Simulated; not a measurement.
# Sc2Se2, PBE: a self-consistent calculation at fixed positions

Program: an electronic-structure code (development build), plane waves with its own PAW datasets. The cell is a known structure type with other elements put in, at an estimated volume. It was generated, and needn't be a real material.

## Input

Lengths are in Å, energies in eV and positions fractional. Keys for the starting density, mixing and convergence are left out.

```yaml
crystal:
  lattice:
    - [3.887217, 0.0, 0.0]
    - [-1.943608, 3.366432, 0.0]
    - [0.0, 0.0, 6.351384]
  atoms:
    - { symbol: Sc, position: [0.0, 0.0, 0.0] }
    - { symbol: Sc, position: [0.0, 0.0, 0.5] }
    - { symbol: Se, position: [0.33333, 0.66667, 0.25] }
    - { symbol: Se, position: [0.66666, 0.33333, 0.75] }
kpoints:
  mp_grid: { grid: [5, 5, 3], shift: [0.0, 0.0, 0.0] }
magnetization:
  spin_polarized: false
scf:
  occupations: { method: gaussian, width: 0.1275 }
  lower_state_search: "off"
hamiltonian:
  pseudopotentials: { kind: paw }
  xc: pbe
basis:
  ecutwfc: 420
```

## Result

- Free energy: -15216.1527 eV per cell, -3804.0382 eV per atom (its zero depends on the PAW datasets)
- Energy extrapolated to zero smearing: -15216.1444 eV per cell
- Valence electrons: 54
- k-points at the start of the run: 10
- Spin: not polarised

Electrons near each atom are the smooth valence density's integral over a sphere (radii in Å: Sc 1.40, Se 1.40). The spheres may overlap, only waves up to 11 Å⁻¹ are summed, and the values aren't ionic charges.

| Atom | Electrons |
|---|---|
| Sc 1 | 9.63 |
| Sc 2 | 9.63 |
| Se 3 | 15.20 |
| Se 4 | 15.20 |

Long-wave Fourier components of the smooth valence density, as the integral over the cell of the density times exp(-iG·r), in electrons:

| h k l | d, Å | Re | Im |
|---|---|---|---|
| 0 1 0 | 3.366 | 2.26 | 0.00 |
| 1 0 0 | 3.366 | 2.26 | 0.00 |
| 1 -1 0 | 3.366 | 2.26 | 0.00 |
| 0 0 2 | 3.176 | -9.55 | 0.00 |
| 0 1 1 | 2.974 | 18.8 | 0.00 |
| 0 1 -1 | 2.974 | -18.8 | 0.00 |
| 1 0 1 | 2.974 | -18.8 | 0.00 |
| 1 0 -1 | 2.974 | 18.8 | 0.00 |
| 1 -1 1 | 2.974 | 18.8 | 0.00 |
| 1 -1 -1 | 2.974 | -18.8 | 0.00 |
| 0 1 2 | 2.310 | 18.6 | 0.00 |
| 0 1 -2 | 2.310 | 18.6 | 0.00 |
| 1 0 2 | 2.310 | 18.6 | 0.00 |
| 1 0 -2 | 2.310 | 18.6 | 0.00 |

This state isn't known to be the ground state.
